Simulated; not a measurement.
# AgBr, PBE0: a self-consistent calculation at fixed positions

Program: an electronic-structure code (development build), plane waves with its own PAW datasets. The cell is a known structure type with other elements put in, at an estimated volume. It was generated, and needn't be a real material.

## Input

Lengths are in Å, energies in eV and positions fractional. Keys for the starting density, mixing and convergence are left out.

```yaml
crystal:
  lattice:
    - [0.0, 2.809899, 2.809899]
    - [2.809899, 0.0, 2.809899]
    - [2.809899, 2.809899, 0.0]
  atoms:
    - { symbol: Ag, position: [0.0, 0.0, 0.0] }
    - { symbol: Br, position: [0.5, 0.5, 0.5] }
kpoints:
  mp_grid: { grid: [3, 3, 3], shift: [0, 0, 0] }
magnetization:
  spin_polarized: false
scf:
  occupations: { method: gaussian, width: 0.0229 }
hamiltonian:
  pseudopotentials: { kind: paw }
  xc: pbe0
basis:
  ecutwfc: 420
```

## Result

The hybrid ran on the mesh above. Its free energy and density were then corrected to a 6×6×6 mesh, by adding the change that a PBE run showed between the two meshes.

- Free energy: -10378.9878 eV per cell, -5189.4939 eV per atom (its zero depends on the PAW datasets)
- Valence electrons: 26
- k-points at the start of the run: 4
- Spin: not polarised

Electrons near each atom are the smooth valence density's integral over a sphere (radii in Å: Ag 1.40, Br 1.40). The spheres may overlap, only waves up to 11 Å⁻¹ are summed, and the values aren't ionic charges.

| Atom | Electrons |
|---|---|
| Ag 1 | 17.94 |
| Br 2 | 6.15 |

Long-wave Fourier components of the smooth valence density, as its integral over the cell times exp(-iG·r), in electrons:

| h k l | d, Å | Re | Im |
|---|---|---|---|
| 0 0 1 | 3.245 | 10.1 | 0.00 |
| 0 1 0 | 3.245 | 10.1 | 0.00 |
| 1 0 0 | 3.245 | 10.1 | 0.00 |
| 1 1 1 | 3.245 | 10.1 | 0.00 |
| 0 1 1 | 2.810 | 14.6 | 0.00 |
| 1 0 1 | 2.810 | 14.6 | 0.00 |
| 1 1 0 | 2.810 | 14.6 | 0.00 |
| 0 1 -1 | 1.987 | 9.12 | 0.00 |
| 1 0 -1 | 1.987 | 9.12 | 0.00 |
| 1 1 2 | 1.987 | 9.12 | 0.00 |
| 1 2 1 | 1.987 | 9.12 | 0.00 |
| 1 -1 0 | 1.987 | 9.12 | 0.00 |
| 2 1 1 | 1.987 | 9.12 | 0.00 |
| 0 1 2 | 1.694 | 6.40 | 0.00 |

This state isn't known to be the ground state.
